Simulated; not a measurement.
# Ge2In3Dy2, a composed functional: a self-consistent calculation at fixed positions

Program: an electronic-structure code (development build), plane waves with its own PAW datasets. The cell is a known structure type with other elements put in, at an estimated volume. It was generated, and needn't be a real material.

## Input

Lengths are in Å, energies in eV and positions fractional. Keys for the starting density, mixing and convergence are left out.

```yaml
crystal:
  lattice:
    - [0.0, 4.45723206, 0.0]
    - [5.60757559, -2.22861654, 0.0]
    - [1.38437803, 0.0, -7.15130346]
  atoms:
    - { symbol: Ge, position: [0.0933, 0.1866, 0.3604] }
    - { symbol: Ge, position: [0.9067, 0.8134, 0.6396] }
    - { symbol: In, position: [0.3055, 0.611, 0.8658] }
    - { symbol: In, position: [0.6945, 0.389, 0.1342] }
    - { symbol: Dy, position: [0.61961, 0.23922, 0.67754] }
    - { symbol: Dy, position: [0.38039, 0.76078, 0.32246] }
    - { symbol: In, position: [0.0, 0.0, 0.0] }
kpoints:
  mp_grid: { grid: [4, 3, 3], shift: [0.0, 0.0, 0.5] }
magnetization:
  spin_polarized: false
scf:
  occupations: { method: fermi_dirac }
  lower_state_search: "off"
hamiltonian:
  pseudopotentials: { kind: paw }
  xc: { exchange: { rpw86: 0.81, rpbe: 0.19 }, correlation: pbesol }
basis:
  ecutwfc: 420
```

## Result

- Free energy: -46940.7946 eV per cell, -6705.8278 eV per atom (its zero depends on the PAW datasets)
- Energy extrapolated to zero smearing: -46940.0065 eV per cell
- Valence electrons: 107
- k-points at the start of the run: 19
- Spin: not polarised

Electrons near each atom are the smooth valence density's integral over a sphere (radii in Å: Ge 1.40, In 1.40, Dy 1.40). The spheres may overlap, only waves up to 11 Å⁻¹ are summed, and the values aren't ionic charges.

| Atom | Electrons |
|---|---|
| Ge 1 | 12.92 |
| Ge 2 | 12.92 |
| In 3 | 11.47 |
| In 4 | 11.47 |
| Dy 5 | 17.85 |
| Dy 6 | 17.85 |
| In 7 | 11.48 |

Long-wave Fourier components of the smooth valence density, as its integral over the cell times exp(-iG·r), in electrons:

| h k l | d, Å | Re | Im |
|---|---|---|---|
| 0 0 1 | 7.151 | -5.39 | 0.00 |
| 0 1 0 | 5.505 | 6.11 | 0.00 |
| 0 1 1 | 4.829 | -4.67 | 0.00 |
| 1 0 0 | 4.132 | -0.38 | 0.00 |
| 1 -1 0 | 4.132 | -0.37 | 0.00 |
| 0 1 -1 | 4.010 | -8.72 | 0.00 |
| 1 0 1 | 3.693 | -11.8 | 0.00 |
| 1 -1 -1 | 3.693 | -11.8 | 0.00 |
| 0 0 2 | 3.576 | -14.5 | 0.00 |
| 1 0 -1 | 3.472 | 16.4 | 0.00 |
| 1 -1 1 | 3.472 | 16.4 | 0.00 |
| 0 1 2 | 3.299 | -6.02 | 0.00 |
| 1 1 0 | 2.833 | 31.4 | 0.00 |
| 1 -2 0 | 2.833 | 31.4 | 0.00 |

This state isn't known to be the ground state.
